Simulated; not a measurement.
# SeCs2Cl6, a composed functional: a self-consistent calculation at fixed positions

Program: an electronic-structure code (development build), plane waves with its own PAW datasets. The cell matches entry 1010187 of the Crystallography Open Database, at 1.038 times its volume per atom.

## Input

Lengths are in Å, energies in eV and positions fractional. Keys for the starting density, mixing and convergence are left out.

```yaml
crystal:
  lattice:
    - [0.0, 5.195056, 5.195056]
    - [5.195056, 0.0, 5.195056]
    - [5.195056, 5.195056, 0.0]
  atoms:
    - { symbol: Se, position: [0.0, 0.0, 0.0] }
    - { symbol: Cs, position: [0.25, 0.25, 0.25] }
    - { symbol: Cs, position: [0.75, 0.75, 0.75] }
    - { symbol: Cl, position: [0.765, 0.235, 0.235] }
    - { symbol: Cl, position: [0.235, 0.765, 0.235] }
    - { symbol: Cl, position: [0.235, 0.765, 0.765] }
    - { symbol: Cl, position: [0.765, 0.235, 0.765] }
    - { symbol: Cl, position: [0.235, 0.235, 0.765] }
    - { symbol: Cl, position: [0.765, 0.765, 0.235] }
kpoints:
  mp_grid: { grid: [2, 2, 2], shift: [0, 0, 0] }
magnetization:
  spin_polarized: false
scf:
  occupations: { method: gaussian, width: 0.0147 }
hamiltonian:
  pseudopotentials: { kind: paw }
  xc:
    exchange: pbe
    correlation: pbe
    exx: [{ coeff: 0.239, omega: 0.717 }, { coeff: 0.039 }]
basis:
  ecutwfc: 420
```

## Result

The hybrid ran on the mesh above. Its free energy and density were then corrected to a 3×3×3 mesh, by adding the change that a PBE run showed between the two meshes.

- Free energy: -23310.7126 eV per cell, -2590.0792 eV per atom (its zero depends on the PAW datasets)
- Valence electrons: 76
- k-points at the start of the run: 3
- Spin: not polarised

Electrons near each atom are the smooth valence density's integral over a sphere (radii in Å: Se 1.40, Cs 1.40, Cl 1.28). The spheres may overlap, only waves up to 11 Å⁻¹ are summed, and the values aren't ionic charges.

| Atom | Electrons |
|---|---|
| Se 1 | 14.70 |
| Cs 2 | 6.68 |
| Cs 3 | 6.68 |
| Cl 4 | 6.18 |
| Cl 5 | 6.18 |
| Cl 6 | 6.18 |
| Cl 7 | 6.18 |
| Cl 8 | 6.18 |
| Cl 9 | 6.18 |

Long-wave Fourier components of the smooth valence density, as its integral over the cell times exp(-iG·r), in electrons:

| h k l | d, Å | Re | Im |
|---|---|---|---|
| 0 0 1 | 5.999 | 17.4 | 0.00 |
| 0 1 0 | 5.999 | 17.4 | 0.00 |
| 1 0 0 | 5.999 | 17.4 | 0.00 |
| 1 1 1 | 5.999 | 17.4 | 0.00 |
| 0 1 1 | 5.195 | 12.9 | 0.00 |
| 1 0 1 | 5.195 | 12.9 | 0.00 |
| 1 1 0 | 5.195 | 12.9 | 0.00 |
| 0 1 -1 | 3.674 | 11.5 | 0.00 |
| 1 0 -1 | 3.674 | 11.5 | 0.00 |
| 1 1 2 | 3.674 | 11.5 | 0.00 |
| 1 2 1 | 3.674 | 11.5 | 0.00 |
| 1 -1 0 | 3.674 | 11.5 | 0.00 |
| 2 1 1 | 3.674 | 11.5 | 0.00 |
| 0 1 2 | 3.133 | 10.2 | 0.00 |

This state isn't known to be the ground state.
